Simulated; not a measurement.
# Re2Ga2Si2, r2SCAN with spin-orbit coupling: a self-consistent calculation at fixed positions

Program: an electronic-structure code (development build), plane waves with its own PAW datasets. The cell is strained, with displaced atoms. It was generated, and needn't be a real material.

## Input

Lengths are in Å, energies in eV and positions fractional. Keys for the starting density, mixing and convergence are left out.

```yaml
crystal:
  lattice:
    - [3.329479, 0.067537, 0.06766]
    - [0.067537, 3.260647, -0.04704]
    - [0.170601, -0.118608, 8.217425]
  atoms:
    - { symbol: Re, position: [0.751214, 0.749068, 0.726033] }
    - { symbol: Re, position: [0.280837, 0.242111, 0.269103] }
    - { symbol: Ga, position: [0.228933, 0.290938, 0.915122] }
    - { symbol: Ga, position: [0.748016, 0.766506, 0.093093] }
    - { symbol: Si, position: [0.737314, 0.778079, 0.415258] }
    - { symbol: Si, position: [0.254362, 0.274465, 0.576913] }
kpoints:
  mp_grid: { grid: [5, 6, 3], shift: [0.5, 0.5, 0.5] }
magnetization:
  noncollinear: true
  spin_orbit: true
scf:
  occupations: { method: fermi_dirac }
hamiltonian:
  pseudopotentials: { kind: paw_fr }
  xc: r2scan
basis:
  ecutwfc: 500
```

## Result

- Free energy: -30567.0763 eV per cell, -5094.5127 eV per atom (its zero depends on the PAW datasets)
- Energy extrapolated to zero smearing: -30567.0748 eV per cell
- Valence electrons: 64
- k-points at the start of the run: 45
- Spin: spinor wavefunctions, with every site's spin moment under 0.01 μB

Electrons near each atom are the smooth valence density's integral over a sphere (radii in Å: Re 1.40, Ga 1.40, Si 1.40). The spheres may overlap, only waves up to 11 Å⁻¹ are summed, and the values aren't ionic charges.

| Atom | Electrons |
|---|---|
| Re 1 | 13.66 |
| Re 2 | 13.76 |
| Ga 3 | 12.17 |
| Ga 4 | 12.28 |
| Si 5 | 3.79 |
| Si 6 | 3.76 |

Long-wave Fourier components of the smooth valence density, as its integral over the cell times exp(-iG·r), in electrons:

| h k l | d, Å | Re | Im |
|---|---|---|---|
| 0 0 1 | 8.210 | 11.1 | -0.73 |
| 0 0 2 | 4.105 | -9.36 | -1.01 |
| 1 0 0 | 3.325 | -0.73 | 0.25 |
| 0 1 0 | 3.257 | -1.01 | 0.25 |
| 1 0 1 | 3.128 | -4.74 | 2.05 |
| 0 1 -1 | 3.060 | 4.81 | 2.16 |
| 1 0 -1 | 3.038 | 6.96 | -2.85 |
| 0 1 1 | 2.997 | -7.14 | -2.63 |
| 0 0 3 | 2.736 | 4.03 | 0.41 |
| 1 0 2 | 2.639 | 19.5 | -0.12 |
| 0 1 -2 | 2.590 | -18.4 | 1.78 |
| 1 0 -2 | 2.532 | -15.7 | -1.46 |
| 0 1 2 | 2.515 | 16.2 | -2.93 |
| 1 1 0 | 2.377 | -28.6 | 2.70 |

This state isn't known to be the ground state.
